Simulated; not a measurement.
# B2W, PBE with spin-orbit coupling: a self-consistent calculation at fixed positions

Program: an electronic-structure code (development build), plane waves with its own PAW datasets. The cell is a known structure type with other elements put in, then strained and with its atoms displaced. It was generated, and needn't be a real material.

## Input

Lengths are in Å, energies in eV and positions fractional. Keys for the starting density, mixing and convergence are left out.

```yaml
crystal:
  lattice:
    - [-0.000102, 2.71871, 0.007494]
    - [2.71891, -0.000102, 0.006329]
    - [1.351694, 1.350175, -3.295048]
  atoms:
    - { symbol: B, position: [0.309897, 0.332453, 0.356409] }
    - { symbol: B, position: [0.656772, 0.685202, 0.664631] }
    - { symbol: W, position: [0.982784, 0.0218, 0.030543] }
kpoints:
  mp_grid: { grid: [7, 7, 5], shift: [0.5, 0.5, 0.0] }
magnetization:
  noncollinear: true
  spin_orbit: true
scf:
  occupations: { method: fermi_dirac, width: 0.0467 }
hamiltonian:
  pseudopotentials: { kind: paw_fr }
  xc: pbe
basis:
  ecutwfc: 420
```

## Result

- Free energy: -10718.4677 eV per cell, -3572.8226 eV per atom (its zero depends on the PAW datasets)
- Energy extrapolated to zero smearing: -10718.4623 eV per cell
- Valence electrons: 20
- k-points at the start of the run: 123
- Spin: spinor wavefunctions, with every site's spin moment under 0.01 μB

Electrons near each atom are the smooth valence density's integral over a sphere (radii in Å: B 1.15, W 1.40). The spheres may overlap, only waves up to 11 Å⁻¹ are summed, and the values aren't ionic charges.

| Atom | Electrons |
|---|---|
| B 1 | 3.40 |
| B 2 | 3.32 |
| W 3 | 13.68 |

Long-wave Fourier components of the smooth valence density, as its integral over the cell times exp(-iG·r), in electrons:

| h k l | d, Å | Re | Im |
|---|---|---|---|
| 0 0 1 | 3.302 | 6.26 | -1.49 |
| 1 0 0 | 2.519 | 4.95 | 0.54 |
| 0 1 0 | 2.518 | 4.96 | -0.77 |
| 0 1 1 | 2.510 | 4.58 | -1.81 |
| 1 0 1 | 2.509 | 4.91 | -0.54 |
| 1 -1 0 | 1.923 | 4.35 | 1.00 |
| 1 1 1 | 1.922 | 4.38 | -0.78 |
| 1 0 -1 | 1.715 | 3.00 | 0.84 |
| 0 1 -1 | 1.715 | 3.12 | 0.14 |
| 0 1 2 | 1.707 | 2.72 | -1.35 |
| 1 0 2 | 1.706 | 2.97 | -0.69 |
| 1 1 0 | 1.667 | 2.28 | -0.06 |
| 1 -1 -1 | 1.662 | 2.05 | 1.01 |
| 1 -1 1 | 1.661 | 2.27 | 0.10 |

This state isn't known to be the ground state.
